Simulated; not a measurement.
# Cs2VF6Na, PBE: a self-consistent calculation at fixed positions

Program: an electronic-structure code (development build), plane waves with its own PAW datasets. The cell is a known structure type with other elements put in, at an estimated volume. It was generated, and needn't be a real material.

## Input

Lengths are in Å, energies in eV and positions fractional. Keys for the starting density, mixing and convergence are left out.

```yaml
crystal:
  lattice:
    - [0.0, 4.390605, 4.390605]
    - [4.390605, 0.0, 4.390605]
    - [4.390605, 4.390605, 0.0]
  atoms:
    - { symbol: Cs, position: [0.25, 0.25, 0.25] }
    - { symbol: Cs, position: [0.75, 0.75, 0.75] }
    - { symbol: V, position: [0.0, 0.0, 0.0], spin: 2.0 }
    - { symbol: F, position: [0.7769, 0.2231, 0.2231] }
    - { symbol: F, position: [0.2231, 0.7769, 0.2231] }
    - { symbol: F, position: [0.2231, 0.7769, 0.7769] }
    - { symbol: F, position: [0.7769, 0.2231, 0.7769] }
    - { symbol: F, position: [0.2231, 0.2231, 0.7769] }
    - { symbol: F, position: [0.7769, 0.7769, 0.2231] }
    - { symbol: Na, position: [0.5, 0.5, 0.5] }
kpoints:
  mp_grid: { grid: [4, 4, 4], shift: [0.0, 0.0, 0.0] }
magnetization:
  spin_polarized: true
scf:
  occupations: { method: fermi_dirac }
hamiltonian:
  pseudopotentials: { kind: paw }
  xc: pbe
basis:
  ecutwfc: 420
```

## Result

- Free energy: -20602.7270 eV per cell, -2060.2727 eV per atom (its zero depends on the PAW datasets)
- Energy extrapolated to zero smearing: -20602.6324 eV per cell
- Valence electrons: 82
- k-points at the start of the run: 8
- Spin: collinear
- Total spin moment of the cell: about 2.0 μB

Electrons near each atom are the smooth valence density's integral over a sphere (radii in Å: Cs 1.40, V 1.40, F 0.96, Na 1.40). The spheres may overlap, only waves up to 11 Å⁻¹ are summed, and the values aren't ionic charges. The spin moments are the program's own, from other spheres that don't overlap.

| Atom | Electrons | Spin moment, μB |
|---|---|---|
| Cs 1 | 6.72 | 0.00 |
| Cs 2 | 6.72 | 0.00 |
| V 3 | 12.84 | 1.52 |
| F 4 | 6.72 | 0.01 |
| F 5 | 6.72 | 0.01 |
| F 6 | 6.72 | 0.01 |
| F 7 | 6.72 | 0.01 |
| F 8 | 6.72 | 0.01 |
| F 9 | 6.72 | 0.01 |
| Na 10 | 8.25 | 0.00 |

Long-wave Fourier components of the smooth valence density, as the integral over the cell of the density times exp(-iG·r), in electrons:

| h k l | d, Å | Re | Im |
|---|---|---|---|
| 0 0 1 | 5.070 | 9.45 | 0.00 |
| 0 1 0 | 5.070 | 9.45 | 0.00 |
| 1 0 0 | 5.070 | 9.45 | 0.00 |
| 1 1 1 | 5.070 | 9.45 | 0.00 |
| 0 1 1 | 4.391 | 20.6 | 0.00 |
| 1 0 1 | 4.391 | 20.6 | 0.00 |
| 1 1 0 | 4.391 | 20.6 | 0.00 |
| 0 1 -1 | 3.105 | 11.6 | 0.00 |
| 1 0 -1 | 3.105 | 11.6 | 0.00 |
| 1 1 2 | 3.105 | 11.6 | 0.00 |
| 1 2 1 | 3.105 | 11.6 | 0.00 |
| 1 -1 0 | 3.105 | 11.6 | 0.00 |
| 2 1 1 | 3.105 | 11.6 | 0.00 |
| 0 1 2 | 2.648 | -0.33 | 0.00 |

This state isn't known to be the ground state.
